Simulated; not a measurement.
# EuN2As2, r2SCAN: a self-consistent calculation at fixed positions

Program: an electronic-structure code (development build), plane waves with its own PAW datasets. The cell is a known structure type with other elements put in, at an estimated volume. It was generated, and needn't be a real material.

## Input

Lengths are in Å, energies in eV and positions fractional. Keys for the starting density, mixing and convergence are left out.

```yaml
crystal:
  lattice:
    - [-2.76959775, 2.73941138, 0.0]
    - [0.0, 2.73941138, 6.10515067]
    - [2.76959775, 2.73941138, 0.0]
  atoms:
    - { symbol: Eu, position: [0.0, 0.0, 0.0] }
    - { symbol: "N", position: [0.75, 0.5, 0.25] }
    - { symbol: "N", position: [0.25, 0.5, 0.75] }
    - { symbol: As, position: [0.6388, 0.7224, 0.6388] }
    - { symbol: As, position: [0.3612, 0.2776, 0.3612] }
kpoints:
  mp_grid: { grid: [5, 3, 5], shift: [0.5, 0.5, 0.5] }
magnetization:
  spin_polarized: false
scf:
  occupations: { method: fermi_dirac, width: 0.0218 }
  lower_state_search: standard
hamiltonian:
  pseudopotentials: { kind: paw }
  xc: r2scan
basis:
  ecutwfc: 500
```

## Result

- Free energy: -19266.3718 eV per cell, -3853.2744 eV per atom (its zero depends on the PAW datasets)
- Energy extrapolated to zero smearing: -19266.3620 eV per cell
- Valence electrons: 57
- k-points at the start of the run: 38 (the crystal's symmetry wasn't imposed)
- Spin: not polarised

Electrons near each atom are the smooth valence density's integral over a sphere (radii in Å: Eu 1.40, N 1.02, As 1.40). The spheres may overlap, only waves up to 11 Å⁻¹ are summed, and the values aren't ionic charges.

| Atom | Electrons |
|---|---|
| Eu 1 | 14.70 |
| N 2 | 4.43 |
| N 3 | 4.43 |
| As 4 | 13.83 |
| As 5 | 13.83 |

Long-wave Fourier components of the smooth valence density, as its integral over the cell times exp(-iG·r), in electrons:

| h k l | d, Å | Re | Im |
|---|---|---|---|
| 0 1 0 | 6.105 | 0.56 | 0.00 |
| 0 0 1 | 3.711 | -3.27 | 0.00 |
| 0 1 1 | 3.711 | -3.27 | 0.00 |
| 1 0 0 | 3.711 | -3.27 | 0.00 |
| 1 1 0 | 3.711 | -3.27 | 0.00 |
| 0 2 0 | 3.053 | -2.41 | 0.00 |
| 0 1 -1 | 2.814 | 25.6 | 0.00 |
| 0 2 1 | 2.814 | 25.6 | 0.00 |
| 1 2 0 | 2.814 | 25.6 | 0.00 |
| 1 -1 0 | 2.814 | 25.6 | 0.00 |
| 1 0 -1 | 2.770 | 21.6 | 0.00 |
| 1 1 1 | 2.739 | 21.4 | 0.00 |
| 1 1 -1 | 2.522 | 10.8 | 0.00 |
| 1 -1 -1 | 2.522 | 10.8 | 0.00 |

This state isn't known to be the ground state.
